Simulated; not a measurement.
# S6Tl4Sn2, PBE: a self-consistent calculation at fixed positions

Program: an electronic-structure code (development build), plane waves with its own PAW datasets. The cell is strained, with displaced atoms. It was generated, and needn't be a real material.

## Input

Lengths are in Å, energies in eV and positions fractional. Keys for the starting density, mixing and convergence are left out.

```yaml
crystal:
  lattice:
    - [0.023803, 3.71523, -0.007344]
    - [11.295936, -1.786102, -0.083873]
    - [0.566481, 0.017332, -7.219825]
  atoms:
    - { symbol: S, position: [0.141995, 0.191033, 0.954811] }
    - { symbol: S, position: [0.923694, 0.829364, 0.005091] }
    - { symbol: Tl, position: [0.590007, 0.018468, 0.797547] }
    - { symbol: Tl, position: [0.528929, 0.965068, 0.224629] }
    - { symbol: Tl, position: [0.327219, 0.65721, 0.793928] }
    - { symbol: Tl, position: [0.662845, 0.333373, 0.199269] }
    - { symbol: Sn, position: [0.196754, 0.294406, 0.689743] }
    - { symbol: Sn, position: [0.805176, 0.683035, 0.262012] }
    - { symbol: S, position: [0.073144, 0.17312, 0.474465] }
    - { symbol: S, position: [0.881468, 0.833296, 0.54766] }
    - { symbol: S, position: [0.719393, 0.445686, 0.695102] }
    - { symbol: S, position: [0.245727, 0.554959, 0.325417] }
kpoints:
  mp_grid: { grid: [5, 2, 3], shift: [0.0, 0.5, 0.5] }
magnetization:
  spin_polarized: false
scf:
  occupations: { method: fermi_dirac }
  lower_state_search: "off"
hamiltonian:
  pseudopotentials: { kind: paw }
  xc: pbe
basis:
  ecutwfc: 420
```

## Result

- Free energy: -63239.5232 eV per cell, -5269.9603 eV per atom (its zero depends on the PAW datasets)
- Energy extrapolated to zero smearing: -63239.5168 eV per cell
- Valence electrons: 116
- k-points at the start of the run: 15
- Spin: not polarised

Electrons near each atom are the smooth valence density's integral over a sphere (radii in Å: S 1.32, Tl 1.40, Sn 1.40). The spheres may overlap, only waves up to 11 Å⁻¹ are summed, and the values aren't ionic charges.

| Atom | Electrons |
|---|---|
| S 1 | 5.50 |
| S 2 | 5.32 |
| Tl 3 | 11.21 |
| Tl 4 | 11.21 |
| Tl 5 | 11.17 |
| Tl 6 | 11.16 |
| Sn 7 | 12.72 |
| Sn 8 | 12.35 |
| S 9 | 5.42 |
| S 10 | 5.11 |
| S 11 | 5.31 |
| S 12 | 5.38 |

Long-wave Fourier components of the smooth valence density, as its integral over the cell times exp(-iG·r), in electrons:

| h k l | d, Å | Re | Im |
|---|---|---|---|
| 0 1 0 | 11.266 | 1.83 | -0.18 |
| 0 0 1 | 7.215 | 2.18 | 1.33 |
| 0 1 1 | 6.328 | 16.1 | 4.38 |
| 0 1 -1 | 5.852 | -3.52 | 1.27 |
| 0 2 0 | 5.633 | -11.1 | 0.05 |
| 0 2 1 | 4.637 | 5.80 | -1.15 |
| 0 2 -1 | 4.266 | -1.69 | 0.65 |
| 0 3 0 | 3.755 | 29.8 | 8.97 |
| 1 0 0 | 3.673 | -6.74 | 5.23 |
| 1 -1 0 | 3.658 | 1.86 | 5.63 |
| 0 0 2 | 3.608 | -35.9 | -2.12 |
| 0 1 2 | 3.525 | -2.72 | 0.02 |
| 0 3 1 | 3.455 | 8.74 | -4.04 |
| 0 1 -2 | 3.353 | 18.4 | -5.38 |

This state isn't known to be the ground state.
